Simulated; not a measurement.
# N6Ba2Cr2, LDA: a self-consistent calculation at fixed positions

Program: an electronic-structure code (development build), plane waves with its own PAW datasets. The cell is a known structure type with other elements put in, at an estimated volume. It was generated, and needn't be a real material.

## Input

Lengths are in Å, energies in eV and positions fractional. Keys for the starting density, mixing and convergence are left out.

```yaml
crystal:
  lattice:
    - [2.8295295, 4.90088654, 0.0]
    - [-2.8295295, 4.90088654, 0.0]
    - [0.0, 0.0, 4.87954586]
  atoms:
    - { symbol: "N", position: [0.83333, 0.83333, 0.25] }
    - { symbol: "N", position: [0.16667, 0.66666, 0.75] }
    - { symbol: "N", position: [0.33334, 0.83333, 0.25] }
    - { symbol: "N", position: [0.16667, 0.16667, 0.75] }
    - { symbol: "N", position: [0.83333, 0.33334, 0.25] }
    - { symbol: "N", position: [0.66666, 0.16667, 0.75] }
    - { symbol: Ba, position: [0.3333, 0.3334, 0.25] }
    - { symbol: Ba, position: [0.6666, 0.6667, 0.75] }
    - { symbol: Cr, position: [0.0, 0.0, 0.0] }
    - { symbol: Cr, position: [0.0, 0.0, 0.5] }
kpoints:
  mp_grid: { grid: [4, 4, 4], shift: [0.0, 0.0, 0.0] }
magnetization:
  spin_polarized: false
scf:
  occupations: { method: fermi_dirac }
hamiltonian:
  pseudopotentials: { kind: paw }
  xc: lda
total_charge: -2
basis:
  ecutwfc: 420
```

## Result

- Free energy: -20427.3632 eV per cell, -2042.7363 eV per atom (its zero depends on the PAW datasets)
- Energy extrapolated to zero smearing: -20427.2145 eV per cell
- Valence electrons: 80
- k-points at the start of the run: 21
- Spin: not polarised

Electrons near each atom are the smooth valence density's integral over a sphere (radii in Å: N 1.02, Ba 1.40, Cr 1.40). The spheres may overlap, only waves up to 11 Å⁻¹ are summed, and the values aren't ionic charges.

| Atom | Electrons |
|---|---|
| N 1 | 4.71 |
| N 2 | 4.71 |
| N 3 | 4.71 |
| N 4 | 4.71 |
| N 5 | 4.71 |
| N 6 | 4.71 |
| Ba 7 | 7.54 |
| Ba 8 | 7.54 |
| Cr 9 | 14.47 |
| Cr 10 | 14.47 |

Long-wave Fourier components of the smooth valence density, as its integral over the cell times exp(-iG·r), in electrons:

| h k l | d, Å | Re | Im |
|---|---|---|---|
| 0 1 0 | 4.901 | 21.4 | 0.00 |
| 1 0 0 | 4.901 | 21.4 | 0.00 |
| 1 1 0 | 4.901 | 21.4 | 0.00 |
| 0 1 1 | 3.458 | -0.95 | 0.00 |
| 0 1 -1 | 3.458 | 0.95 | 0.00 |
| 1 0 1 | 3.458 | -0.95 | 0.00 |
| 1 0 -1 | 3.458 | 0.95 | 0.00 |
| 1 1 1 | 3.458 | 0.95 | 0.00 |
| 1 1 -1 | 3.458 | -0.95 | 0.00 |
| 1 -1 0 | 2.829 | 17.5 | 0.00 |
| 1 2 0 | 2.829 | 17.5 | 0.00 |
| 2 1 0 | 2.829 | 17.5 | 0.00 |
| 0 2 0 | 2.450 | 5.55 | 0.00 |
| 2 0 0 | 2.450 | 5.55 | 0.00 |

This state isn't known to be the ground state.
